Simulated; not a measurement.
# In2Ni2Au6, r2SCAN: a self-consistent calculation at fixed positions

Program: an electronic-structure code (development build), plane waves with its own PAW datasets. The cell is a known structure type with other elements put in, then strained and with its atoms displaced. It was generated, and needn't be a real material.

## Input

Lengths are in Å, energies in eV and positions fractional. Keys for the starting density, mixing and convergence are left out.

```yaml
crystal:
  lattice:
    - [3.871285, 0.000606, -0.000641]
    - [-1.935117, 3.354022, 0.000684]
    - [-0.002347, 0.001535, 14.17208]
  atoms:
    - { symbol: In, position: [0.012077, 0.971097, 0.995158] }
    - { symbol: In, position: [0.002742, 0.894464, 0.510644] }
    - { symbol: Ni, position: [0.66144, 0.354137, 0.251261] }
    - { symbol: Ni, position: [0.343857, 0.685753, 0.751093] }
    - { symbol: Au, position: [0.636526, 0.279131, 0.086064] }
    - { symbol: Au, position: [0.2752, 0.642069, 0.590079] }
    - { symbol: Au, position: [0.683893, 0.364469, 0.402991] }
    - { symbol: Au, position: [0.315585, 0.684451, 0.918057] }
    - { symbol: Au, position: [0.96579, 0.941324, 0.248284] }
    - { symbol: Au, position: [0.950588, 0.980566, 0.740687] }
kpoints:
  mp_grid: { grid: [5, 5, 2], shift: [0.0, 0.0, 0.0] }
magnetization:
  spin_polarized: false
scf:
  occupations: { method: fermi_dirac }
  lower_state_search: "off"
hamiltonian:
  pseudopotentials: { kind: paw }
  xc: r2scan
basis:
  ecutwfc: 500
```

## Result

- Free energy: -101883.1522 eV per cell, -10188.3152 eV per atom (its zero depends on the PAW datasets)
- Energy extrapolated to zero smearing: -101883.0792 eV per cell
- Valence electrons: 176
- k-points at the start of the run: 26
- Spin: not polarised

Electrons near each atom are the smooth valence density's integral over a sphere (radii in Å: In 1.40, Ni 1.38, Au 1.40). The spheres may overlap, only waves up to 11 Å⁻¹ are summed, and the values aren't ionic charges.

| Atom | Electrons |
|---|---|
| In 1 | 12.10 |
| In 2 | 12.35 |
| Ni 3 | 19.22 |
| Ni 4 | 18.80 |
| Au 5 | 18.09 |
| Au 6 | 18.43 |
| Au 7 | 18.22 |
| Au 8 | 18.22 |
| Au 9 | 18.37 |
| Au 10 | 18.27 |

Long-wave Fourier components of the smooth valence density, as its integral over the cell times exp(-iG·r), in electrons:

| h k l | d, Å | Re | Im |
|---|---|---|---|
| 0 0 1 | 14.172 | 0.30 | 0.10 |
| 0 0 2 | 7.086 | -15.2 | -2.56 |
| 0 0 3 | 4.724 | 7.90 | 3.52 |
| 0 0 4 | 3.543 | 39.9 | 0.64 |
| 0 1 0 | 3.354 | 0.89 | 14.1 |
| 1 0 0 | 3.353 | 4.88 | 3.14 |
| 1 -1 0 | 3.353 | -4.08 | -11.0 |
| 0 1 1 | 3.264 | -36.1 | -0.76 |
| 0 1 -1 | 3.264 | 52.4 | -8.21 |
| 1 0 -1 | 3.264 | -52.6 | -5.33 |
| 1 0 1 | 3.263 | 40.2 | 1.98 |
| 1 -1 -1 | 3.263 | 48.3 | 7.99 |
| 1 -1 1 | 3.262 | -51.7 | 0.26 |
| 0 1 2 | 3.032 | -6.95 | -5.39 |

This state isn't known to be the ground state.
